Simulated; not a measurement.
# RhOs, a composed functional: a self-consistent calculation at fixed positions

Program: an electronic-structure code (development build), plane waves with its own PAW datasets. The cell is a known structure type with other elements put in, at an estimated volume. It was generated, and needn't be a real material.

## Input

Lengths are in Å, energies in eV and positions fractional. Keys for the starting density, mixing and convergence are left out.

```yaml
crystal:
  lattice:
    - [3.152296, 0.0, 0.0]
    - [0.0, 3.152296, 0.0]
    - [0.0, 0.0, 3.152296]
  atoms:
    - { symbol: Rh, position: [0.5, 0.5, 0.5] }
    - { symbol: Os, position: [0.0, 0.0, 0.0] }
kpoints:
  mp_grid: { grid: [4, 4, 4], shift: [0, 0, 0] }
magnetization:
  spin_polarized: false
scf:
  occupations: { method: fermi_dirac }
hamiltonian:
  pseudopotentials: { kind: paw }
  xc: { preset: r2scan0, exx: 0.059 }
basis:
  ecutwfc: 500
```

## Result

The hybrid ran on the mesh above. Its free energy and density were then corrected to a 6×6×6 mesh, by adding the change that an r2SCAN run showed between the two meshes.

- Free energy: -17809.8142 eV per cell, -8904.9071 eV per atom (its zero depends on the PAW datasets)
- Valence electrons: 33
- k-points at the start of the run: 10
- Spin: not polarised

Electrons near each atom are the smooth valence density's integral over a sphere (radii in Å: Rh 1.40, Os 1.40). The spheres may overlap, only waves up to 11 Å⁻¹ are summed, and the values aren't ionic charges.

| Atom | Electrons |
|---|---|
| Rh 1 | 16.34 |
| Os 2 | 14.63 |

Long-wave Fourier components of the smooth valence density, as its integral over the cell times exp(-iG·r), in electrons:

| h k l | d, Å | Re | Im |
|---|---|---|---|
| 0 0 1 | 3.152 | -1.65 | 0.00 |
| 0 1 0 | 3.152 | -1.65 | 0.00 |
| 1 0 0 | 3.152 | -1.65 | 0.00 |
| 0 1 1 | 2.229 | 13.9 | 0.00 |
| 0 1 -1 | 2.229 | 13.9 | 0.00 |
| 1 0 1 | 2.229 | 13.9 | 0.00 |
| 1 0 -1 | 2.229 | 13.9 | 0.00 |
| 1 1 0 | 2.229 | 13.9 | 0.00 |
| 1 -1 0 | 2.229 | 13.9 | 0.00 |
| 1 1 1 | 1.820 | -1.44 | 0.00 |
| 1 1 -1 | 1.820 | -1.44 | 0.00 |
| 1 -1 1 | 1.820 | -1.44 | 0.00 |
| 1 -1 -1 | 1.820 | -1.44 | 0.00 |
| 0 0 2 | 1.576 | 7.25 | 0.00 |

This state isn't known to be the ground state.
